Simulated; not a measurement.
# Ag5Ba, PBE0: a self-consistent calculation at fixed positions

Program: an electronic-structure code (development build), plane waves with its own PAW datasets. The cell matches entry 1509909 of the Crystallography Open Database, at 1.005 times its volume per atom.

## Input

Lengths are in Å, energies in eV and positions fractional. Keys for the starting density, mixing and convergence are left out.

```yaml
crystal:
  lattice:
    - [5.730014, 0.0, 0.0]
    - [-2.865007, 4.962342, 0.0]
    - [0.0, 0.0, 4.653132]
  atoms:
    - { symbol: Ag, position: [0.5, 0.0, 0.5] }
    - { symbol: Ag, position: [0.5, 0.5, 0.5] }
    - { symbol: Ag, position: [0.0, 0.5, 0.5] }
    - { symbol: Ba, position: [0.0, 0.0, 0.0] }
    - { symbol: Ag, position: [0.3333, 0.6667, 0.0] }
    - { symbol: Ag, position: [0.6666, 0.3333, 0.0] }
kpoints:
  mp_grid: { grid: [2, 2, 2], shift: [0, 0, 0] }
magnetization:
  spin_polarized: false
scf:
  occupations: { method: fermi_dirac }
hamiltonian:
  pseudopotentials: { kind: paw }
  xc: pbe0
basis:
  ecutwfc: 420
```

## Result

The hybrid ran on the mesh above. Its free energy and density were then corrected to a 4×4×4 mesh, by adding the change that a PBE run showed between the two meshes.

- Free energy: -43920.2131 eV per cell, -7320.0355 eV per atom (its zero depends on the PAW datasets)
- Valence electrons: 105
- k-points at the start of the run: 6
- Spin: not polarised

Electrons near each atom are the smooth valence density's integral over a sphere (radii in Å: Ag 1.40, Ba 1.40). The spheres may overlap, only waves up to 11 Å⁻¹ are summed, and the values aren't ionic charges.

| Atom | Electrons |
|---|---|
| Ag 1 | 18.11 |
| Ag 2 | 18.11 |
| Ag 3 | 18.11 |
| Ba 4 | 7.36 |
| Ag 5 | 18.14 |
| Ag 6 | 18.14 |

Long-wave Fourier components of the smooth valence density, as its integral over the cell times exp(-iG·r), in electrons:

| h k l | d, Å | Re | Im |
|---|---|---|---|
| 0 1 0 | 4.962 | -26.1 | 0.00 |
| 1 0 0 | 4.962 | -26.1 | -0.01 |
| 1 -1 0 | 4.962 | -26.1 | -0.01 |
| 0 0 1 | 4.653 | -9.75 | 0.00 |
| 0 1 1 | 3.394 | 4.21 | 0.00 |
| 0 1 -1 | 3.394 | 4.21 | 0.00 |
| 1 0 1 | 3.394 | 4.21 | 0.00 |
| 1 0 -1 | 3.394 | 4.21 | 0.00 |
| 1 -1 1 | 3.394 | 4.21 | 0.00 |
| 1 -1 -1 | 3.394 | 4.21 | 0.00 |
| 1 1 0 | 2.865 | 15.4 | 0.01 |
| 1 -2 0 | 2.865 | 15.4 | 0.01 |
| 2 -1 0 | 2.865 | 15.4 | 0.02 |
| 0 2 0 | 2.481 | 23.7 | 0.00 |

This state isn't known to be the ground state.
